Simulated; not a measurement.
# O2Cs2Fe2, LDA: a self-consistent calculation at fixed positions

Program: an electronic-structure code (development build), plane waves with its own PAW datasets. The cell is a known structure type with other elements put in, at an estimated volume. It was generated, and needn't be a real material.

## Input

Lengths are in Å, energies in eV and positions fractional. Keys for the starting density, mixing and convergence are left out.

```yaml
crystal:
  lattice:
    - [-5.12215077, 0.0, 0.0]
    - [0.0, 0.0, 5.94092859]
    - [0.0, 5.15538468, 2.9704643]
  atoms:
    - { symbol: O, position: [0.75, 0.1337, 0.7342] }
    - { symbol: O, position: [0.25, 0.8679, 0.2658] }
    - { symbol: Cs, position: [0.75, 0.6725, 0.655] }
    - { symbol: Cs, position: [0.25, 0.3275, 0.345] }
    - { symbol: Fe, position: [0.0, 0.0062, 0.0] }
    - { symbol: Fe, position: [0.5, 0.0062, 0.0] }
kpoints:
  mp_grid: { grid: [4, 4, 4], shift: [0.0, 0.0, 0.0] }
magnetization:
  spin_polarized: false
scf:
  occupations: { method: fermi_dirac, width: 0.1325 }
  lower_state_search: "off"
hamiltonian:
  pseudopotentials: { kind: paw }
  xc: lda
basis:
  ecutwfc: 420
```

## Result

- Free energy: -20958.3227 eV per cell, -3493.0538 eV per atom (its zero depends on the PAW datasets)
- Energy extrapolated to zero smearing: -20958.0121 eV per cell
- Valence electrons: 62
- k-points at the start of the run: 21
- Spin: not polarised

Electrons near each atom are the smooth valence density's integral over a sphere (radii in Å: O 0.95, Cs 1.40, Fe 1.40). The spheres may overlap, only waves up to 11 Å⁻¹ are summed, and the values aren't ionic charges.

| Atom | Electrons |
|---|---|
| O 1 | 5.58 |
| O 2 | 5.58 |
| Cs 3 | 6.69 |
| Cs 4 | 6.69 |
| Fe 5 | 15.96 |
| Fe 6 | 15.96 |

Long-wave Fourier components of the smooth valence density, as its integral over the cell times exp(-iG·r), in electrons:

| h k l | d, Å | Re | Im |
|---|---|---|---|
| 0 0 1 | 5.155 | 20.3 | 0.00 |
| 0 1 0 | 5.148 | 30.0 | -1.14 |
| 0 1 1 | 5.148 | 30.0 | -1.14 |
| 1 0 1 | 3.634 | -16.6 | 0.00 |
| 1 0 -1 | 3.634 | 16.6 | 0.00 |
| 1 1 0 | 3.631 | -0.04 | -0.03 |
| 1 1 1 | 3.631 | 0.04 | 0.03 |
| 1 -1 0 | 3.631 | 0.04 | -0.03 |
| 1 -1 -1 | 3.631 | -0.04 | 0.03 |
| 0 1 -1 | 2.975 | 21.3 | -0.85 |
| 0 1 2 | 2.975 | 21.3 | -0.85 |
| 0 2 1 | 2.970 | 37.1 | -1.84 |
| 0 0 2 | 2.578 | 11.5 | 0.00 |
| 0 2 0 | 2.574 | 17.4 | -1.59 |

This state isn't known to be the ground state.
